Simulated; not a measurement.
# Fe2C2O6, RPBE +U: a self-consistent calculation at fixed positions

Program: an electronic-structure code (development build), plane waves with its own PAW datasets. The cell matches entry 9015056 of the Crystallography Open Database, at 1.016 times its volume per atom.

## Input

Lengths are in Å, energies in eV and positions fractional. Keys for the starting density, mixing and convergence are left out.

```yaml
crystal:
  lattice:
    - [2.1887329, 1.26366532, 4.20156304]
    - [-2.1887329, 1.26366532, 4.20156304]
    - [0.0, -2.52733063, 4.20156304]
  atoms:
    - { symbol: Fe, position: [0.0, 0.0, 0.0] }
    - { symbol: Fe, position: [0.5, 0.5, 0.5] }
    - { symbol: C, position: [0.25, 0.25, 0.25] }
    - { symbol: C, position: [0.75, 0.75, 0.75] }
    - { symbol: O, position: [0.5398, 0.9602, 0.25] }
    - { symbol: O, position: [0.25, 0.5398, 0.9602] }
    - { symbol: O, position: [0.9602, 0.25, 0.5398] }
    - { symbol: O, position: [0.4602, 0.0398, 0.75] }
    - { symbol: O, position: [0.75, 0.4602, 0.0398] }
    - { symbol: O, position: [0.0398, 0.75, 0.4602] }
kpoints:
  mp_grid: { grid: [5, 5, 5], shift: [0.5, 0.5, 0.5] }
magnetization:
  spin_polarized: true
scf:
  occupations: { method: fermi_dirac, width: 0.0169 }
hamiltonian:
  pseudopotentials: { kind: paw }
  xc: rpbe
  hubbard: { projectors: atomic, sites: [{ species: Fe, l: d, u_eff: 6.78 }] }
basis:
  ecutwfc: 420
```

## Result

- Free energy: -12875.9372 eV per cell, -1287.5937 eV per atom (its zero depends on the PAW datasets)
- Energy extrapolated to zero smearing: -12875.9372 eV per cell
- Valence electrons: 76
- k-points at the start of the run: 19
- Spin: collinear, with every site's spin moment under 0.01 μB

Electrons near each atom are the smooth valence density's integral over a sphere (radii in Å: Fe 1.40, C 1.06, O 0.95). The spheres may overlap, only waves up to 11 Å⁻¹ are summed, and the values aren't ionic charges.

| Atom | Electrons |
|---|---|
| Fe 1 | 17.40 |
| Fe 2 | 17.40 |
| C 3 | 6.22 |
| C 4 | 6.22 |
| O 5 | 6.15 |
| O 6 | 6.15 |
| O 7 | 6.15 |
| O 8 | 6.15 |
| O 9 | 6.15 |
| O 10 | 6.15 |

Long-wave Fourier components of the smooth valence density, as its integral over the cell times exp(-iG·r), in electrons:

| h k l | d, Å | Re | Im |
|---|---|---|---|
| 0 1 1 | 3.249 | 14.8 | 0.00 |
| 1 1 0 | 3.249 | 14.8 | 0.00 |
| 1 0 1 | 3.249 | 14.8 | 0.00 |
| 1 1 2 | 2.423 | 26.9 | 0.00 |
| 1 2 1 | 2.423 | 26.9 | 0.00 |
| 2 1 1 | 2.423 | 26.9 | 0.00 |
| 0 1 -1 | 2.189 | 11.6 | 0.00 |
| 1 0 -1 | 2.189 | 11.6 | 0.00 |
| 1 -1 0 | 2.189 | 11.6 | 0.00 |
| 2 2 2 | 2.101 | -4.27 | 0.00 |
| 0 1 2 | 1.941 | -14.2 | 0.00 |
| 0 2 1 | 1.941 | 14.2 | 0.00 |
| 1 2 0 | 1.941 | -14.2 | 0.00 |
| 1 0 2 | 1.941 | 14.2 | 0.00 |

This state isn't known to be the ground state.
